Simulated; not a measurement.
# CdF6Cr, PBE: a self-consistent calculation at fixed positions

Program: an electronic-structure code (development build), plane waves with its own PAW datasets. The cell is a crystal's, with a point defect. It was generated, and needn't be a real material.

## Input

Lengths are in Å, energies in eV and positions fractional. Keys for the starting density, mixing and convergence are left out.

```yaml
crystal:
  lattice:
    - [2.577104, 4.399334, -0.044672]
    - [-2.575896, 4.398637, -0.079475]
    - [0.031365, -2.998081, 4.709126]
  atoms:
    - { symbol: Cd, position: [0.519748, 0.447861, 0.454931] }
    - { symbol: F, position: [0.034852, 0.001648, 0.999405] }
    - { symbol: F, position: [0.236563, 0.594915, 0.770439] }
    - { symbol: F, position: [0.917054, 0.232065, 0.75768] }
    - { symbol: F, position: [0.619543, 0.917686, 0.795492] }
    - { symbol: F, position: [0.803746, 0.365644, 0.245439] }
    - { symbol: Cr, position: [0.042728, 0.716123, 0.162387], spin: 3.0 }
    - { symbol: F, position: [0.343406, 0.127037, 0.226335] }
kpoints:
  mp_grid: { grid: [4, 4, 4], shift: [0.0, 0.0, 0.0] }
magnetization:
  spin_polarized: true
scf:
  occupations: { method: cold, width: 0.0905 }
hamiltonian:
  pseudopotentials: { kind: paw }
  xc: pbe
total_charge: -2
basis:
  ecutwfc: 420
```

## Result

- Free energy: -16458.8195 eV per cell, -2057.3524 eV per atom (its zero depends on the PAW datasets)
- Energy extrapolated to zero smearing: -16458.8220 eV per cell
- Valence electrons: 78
- k-points at the start of the run: 36
- Spin: collinear
- Total spin moment of the cell: about 4.0 μB

Electrons near each atom are the smooth valence density's integral over a sphere (radii in Å: Cd 1.40, F 0.96, Cr 1.40). The spheres may overlap, only waves up to 11 Å⁻¹ are summed, and the values aren't ionic charges. The spin moments are the program's own, from other spheres that don't overlap.

| Atom | Electrons | Spin moment, μB |
|---|---|---|
| Cd 1 | 19.40 | 0.03 |
| F 2 | 6.73 | -0.40 |
| F 3 | 6.70 | -0.03 |
| F 4 | 6.73 | -0.01 |
| F 5 | 6.68 | -0.01 |
| F 6 | 6.75 | 0.02 |
| Cr 7 | 13.12 | 3.36 |
| F 8 | 6.82 | -0.10 |

Long-wave Fourier components of the smooth valence density, as its integral over the cell times exp(-iG·r), in electrons:

| h k l | d, Å | Re | Im |
|---|---|---|---|
| 0 0 1 | 4.666 | 0.45 | -8.02 |
| 1 0 0 | 4.235 | 0.78 | -0.55 |
| 1 1 -1 | 4.230 | -12.6 | 2.92 |
| 0 1 0 | 4.205 | -10.2 | -3.07 |
| 0 1 -1 | 3.797 | 21.6 | 3.63 |
| 1 0 -1 | 3.758 | 26.2 | -2.93 |
| 1 1 0 | 3.677 | 18.9 | 7.66 |
| 1 1 -2 | 2.777 | 11.7 | -4.65 |
| 1 0 1 | 2.747 | 18.5 | -5.13 |
| 0 1 1 | 2.716 | 15.3 | 14.0 |
| 1 -1 0 | 2.576 | 1.41 | -7.23 |
| 2 1 -1 | 2.549 | -0.67 | -3.53 |
| 1 2 -1 | 2.548 | -0.62 | -2.74 |
| 0 1 -2 | 2.397 | -10.0 | 4.05 |

This state isn't known to be the ground state.
